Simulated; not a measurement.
# NiEuO2, PBE +U with spin-orbit coupling: a self-consistent calculation at fixed positions

Program: an electronic-structure code (development build), plane waves with its own PAW datasets. The cell is a known structure type with other elements put in, then strained and with its atoms displaced. It was generated, and needn't be a real material.

## Input

Lengths are in Å, energies in eV and positions fractional. Keys for the starting density, mixing and convergence are left out.

```yaml
crystal:
  lattice:
    - [1.844471, 2.982268, -0.068483]
    - [-1.695872, 2.896475, -0.058683]
    - [-0.064894, -2.074665, 5.819178]
  atoms:
    - { symbol: Ni, position: [0.016494, 0.998954, 0.988637], spin: 2, spin_axis: [-0.0105, -0.3358, 0.94188] }
    - { symbol: Eu, position: [0.518202, 0.497186, 0.488575], spin: -7, spin_axis: [-0.0105, -0.3358, 0.94188] }
    - { symbol: O, position: [0.112793, 0.119362, 0.331533] }
    - { symbol: O, position: [0.848403, 0.888354, 0.647642] }
kpoints:
  mp_grid: { grid: [6, 6, 3], shift: [0.0, 0.0, 0.0] }
magnetization:
  noncollinear: true
  spin_orbit: true
scf:
  occupations: { method: fermi_dirac }
hamiltonian:
  pseudopotentials: { kind: paw_fr }
  xc: pbe
  hubbard:
    projectors: all-electron-ortho-atomic
    sites:
      - { species: Eu, l: f, u_eff: 4.55 }
      - { species: Ni, l: d, u_eff: 6.93 }
basis:
  ecutwfc: 420
```

## Result

- Free energy: -15749.5110 eV per cell, -3937.3777 eV per atom (its zero depends on the PAW datasets)
- Energy extrapolated to zero smearing: -15749.5110 eV per cell
- Valence electrons: 47
- k-points at the start of the run: 108
- Spin: spinor wavefunctions
- Total spin moment of the cell: about (1.2, 1.7, -5.6) μB

Electrons near each atom are the smooth valence density's integral over a sphere (radii in Å: Ni 1.38, Eu 1.40, O 0.95). The spheres may overlap, only waves up to 11 Å⁻¹ are summed, and the values aren't ionic charges. The spin moments are the program's own, under a smooth weight round each atom that overlaps its neighbours', so an atom can show some of a neighbour's spin and they needn't add up to the total.

| Atom | Electrons | Spin moment (x, y, z), μB |
|---|---|---|
| Ni 1 | 17.37 | -0.03, -0.04, -0.02 |
| Eu 2 | 15.26 | 1.17, 1.62, -5.33 |
| O 3 | 5.77 | 0.04, 0.05, -0.18 |
| O 4 | 5.81 | 0.05, 0.07, -0.25 |

Eigenvalues of the Hubbard occupation matrices (spin and orbital together):

- Ni 1 3d: 0.02 0.89 0.90 0.99 0.99 0.99 0.99 0.99 0.99 0.99
- Eu 2 4f: 0.00 0.01 0.01 0.01 0.02 0.02 0.05 0.12 0.99 0.99 0.99 1.00 1.00 1.00

Long-wave Fourier components of the smooth valence density, as its integral over the cell times exp(-iG·r), in electrons:

| h k l | d, Å | Re | Im |
|---|---|---|---|
| 0 0 1 | 5.773 | -3.78 | -0.25 |
| 1 0 0 | 3.036 | 10.1 | 0.45 |
| 1 0 -1 | 2.940 | 24.8 | -3.94 |
| 0 1 0 | 2.914 | 10.7 | -0.24 |
| 1 1 -1 | 2.913 | 11.4 | -0.43 |
| 0 0 2 | 2.886 | 19.0 | 2.79 |
| 0 1 -1 | 2.821 | 23.5 | -1.46 |
| 1 1 0 | 2.745 | 21.8 | -2.08 |
| 1 0 1 | 2.490 | 12.7 | -2.18 |
| 1 1 -2 | 2.477 | 12.4 | -4.56 |
| 0 1 1 | 2.427 | 12.4 | 1.34 |
| 1 0 -2 | 2.338 | -2.66 | -0.96 |
| 0 1 -2 | 2.273 | -1.96 | 0.32 |
| 1 1 1 | 2.195 | -1.16 | -1.09 |

This state isn't known to be the ground state.
